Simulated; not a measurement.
# Co6W2, PBE with spin-orbit coupling: a self-consistent calculation at fixed positions

Program: an electronic-structure code (development build), plane waves with its own PAW datasets. The cell matches entry 1524836 of the Crystallography Open Database, at 1.048 times its volume per atom.

## Input

Lengths are in Å, energies in eV and positions fractional. Keys for the starting density, mixing and convergence are left out.

```yaml
crystal:
  lattice:
    - [2.600325, 4.503895, 0.0]
    - [-2.600325, 4.503895, 0.0]
    - [0.0, 0.0, 4.184898]
  atoms:
    - { symbol: Co, position: [0.833, 0.833, 0.25], spin: 3, spin_axis: [1.0, 0.0, 0.0] }
    - { symbol: Co, position: [0.167, 0.666, 0.75], spin: 3, spin_axis: [-0.5, 0.86602, 0.0] }
    - { symbol: Co, position: [0.334, 0.833, 0.25], spin: 3, spin_axis: [-0.49999, -0.86603, 0.0] }
    - { symbol: Co, position: [0.167, 0.167, 0.75], spin: 3, spin_axis: [1.0, 1.0e-05, 0.0] }
    - { symbol: Co, position: [0.833, 0.334, 0.25], spin: 3, spin_axis: [-0.50002, 0.86602, 0.0] }
    - { symbol: Co, position: [0.666, 0.167, 0.75], spin: 3, spin_axis: [-0.49998, -0.86604, 0.0] }
    - { symbol: W, position: [0.3333, 0.3334, 0.25], spin: 1, spin_axis: [1.0, 3.0e-05, 0.0] }
    - { symbol: W, position: [0.6666, 0.6667, 0.75], spin: 1, spin_axis: [-0.50003, 0.86601, 0.0] }
kpoints:
  mp_grid: { grid: [4, 4, 4], shift: [0.0, 0.0, 0.0] }
magnetization:
  noncollinear: true
  spin_orbit: true
scf:
  occupations: { method: fermi_dirac }
hamiltonian:
  pseudopotentials: { kind: paw_fr }
  xc: pbe
basis:
  ecutwfc: 420
```

## Result

- Free energy: -51577.8622 eV per cell, -6447.2328 eV per atom (its zero depends on the PAW datasets)
- Energy extrapolated to zero smearing: -51577.7487 eV per cell
- Valence electrons: 130
- k-points at the start of the run: 40
- Spin: spinor wavefunctions
- Total spin moment of the cell: about (-0.7, -1.6, 0.0) μB

Electrons near each atom are the smooth valence density's integral over a sphere (radii in Å: Co 1.39, W 1.40). The spheres may overlap, only waves up to 11 Å⁻¹ are summed, and the values aren't ionic charges. The spin moments are the program's own, under a smooth weight round each atom that overlaps its neighbours', so an atom can show some of a neighbour's spin and they needn't add up to the total.

| Atom | Electrons | Spin moment (x, y, z), μB |
|---|---|---|
| Co 1 | 17.08 | -0.15, -0.32, 0.00 |
| Co 2 | 17.08 | -0.14, -0.32, 0.00 |
| Co 3 | 17.08 | -0.15, -0.32, 0.00 |
| Co 4 | 17.08 | -0.15, -0.32, 0.00 |
| Co 5 | 17.08 | -0.14, -0.32, 0.00 |
| Co 6 | 17.08 | -0.15, -0.32, 0.00 |
| W 7 | 12.57 | 0.05, 0.11, 0.00 |
| W 8 | 12.57 | 0.05, 0.11, 0.00 |

Long-wave Fourier components of the smooth valence density, as its integral over the cell times exp(-iG·r), in electrons:

| h k l | d, Å | Re | Im |
|---|---|---|---|
| 0 1 0 | 4.504 | 4.23 | 0.00 |
| 1 0 0 | 4.504 | 4.23 | 0.00 |
| 1 1 0 | 4.504 | 4.23 | 0.00 |
| 0 1 1 | 3.066 | 9.28 | 0.00 |
| 0 1 -1 | 3.066 | -9.28 | 0.00 |
| 1 0 1 | 3.066 | 9.28 | 0.00 |
| 1 0 -1 | 3.066 | -9.28 | 0.00 |
| 1 1 1 | 3.066 | -9.28 | 0.00 |
| 1 1 -1 | 3.066 | 9.28 | 0.00 |
| 1 -1 0 | 2.600 | -11.1 | 0.01 |
| 1 2 0 | 2.600 | -11.1 | 0.00 |
| 2 1 0 | 2.600 | -11.1 | 0.00 |
| 0 2 0 | 2.252 | -36.3 | 0.00 |
| 2 0 0 | 2.252 | -36.3 | 0.00 |

This state isn't known to be the ground state.
